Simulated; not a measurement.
# TbMg, PBE: a self-consistent calculation at fixed positions

Program: an electronic-structure code (development build), plane waves with its own PAW datasets. The system is an isolated atom, molecule or cluster in a periodic box.

## Input

Lengths are in Å, energies in eV and positions fractional. Keys for the starting density, mixing and convergence are left out.

```yaml
crystal:
  lattice:
    - [8.486381, 0.0, 0.0]
    - [0.0, 9.963407, 0.0]
    - [0.0, 0.0, 7.98632]
  atoms:
    - { symbol: Tb, position: [0.755239, 0.485625, 0.040079] }
    - { symbol: Mg, position: [0.556803, 0.183933, 0.102507] }
kpoints:
  mp_grid: { grid: [1, 1, 1], shift: [0.0, 0.0, 0.0] }
magnetization:
  spin_polarized: false
scf:
  occupations: { method: fermi_dirac }
  lower_state_search: "off"
hamiltonian:
  pseudopotentials: { kind: paw }
  xc: pbe
basis:
  ecutwfc: 420
```

## Result

- Free energy: -11858.9865 eV per cell, -5929.4932 eV per atom (its zero depends on the PAW datasets)
- Energy extrapolated to zero smearing: -11858.5241 eV per cell
- Valence electrons: 29
- k-points at the start of the run: 1
- Spin: not polarised

Electrons near each atom are the smooth valence density's integral over a sphere (radii in Å: Tb 1.40, Mg 1.40). The spheres may overlap, only waves up to 11 Å⁻¹ are summed, and the values aren't ionic charges.

| Atom | Electrons |
|---|---|
| Tb 1 | 16.76 |
| Mg 2 | 8.74 |

Long-wave Fourier components of the smooth valence density, as its integral over the cell times exp(-iG·r), in electrons:

| h k l | d, Å | Re | Im |
|---|---|---|---|
| 0 1 0 | 9.963 | -13.9 | -10.3 |
| 1 0 0 | 8.486 | -8.18 | 20.7 |
| 0 0 1 | 7.986 | 24.1 | -9.85 |
| 1 1 0 | 6.460 | 0.43 | -7.52 |
| 1 -1 0 | 6.460 | -8.34 | -22.9 |
| 0 1 1 | 6.231 | -18.1 | -6.10 |
| 0 1 -1 | 6.231 | -7.60 | -9.86 |
| 1 0 1 | 5.816 | -0.26 | 22.8 |
| 1 0 -1 | 5.816 | -11.9 | 13.1 |
| 1 1 1 | 5.023 | 1.80 | -7.94 |
| 1 1 -1 | 5.023 | -0.76 | -8.05 |
| 1 -1 1 | 5.023 | -14.0 | -15.5 |
| 1 -1 -1 | 5.023 | 0.86 | -23.6 |
| 0 2 0 | 4.982 | 9.37 | -3.50 |

This state isn't known to be the ground state.
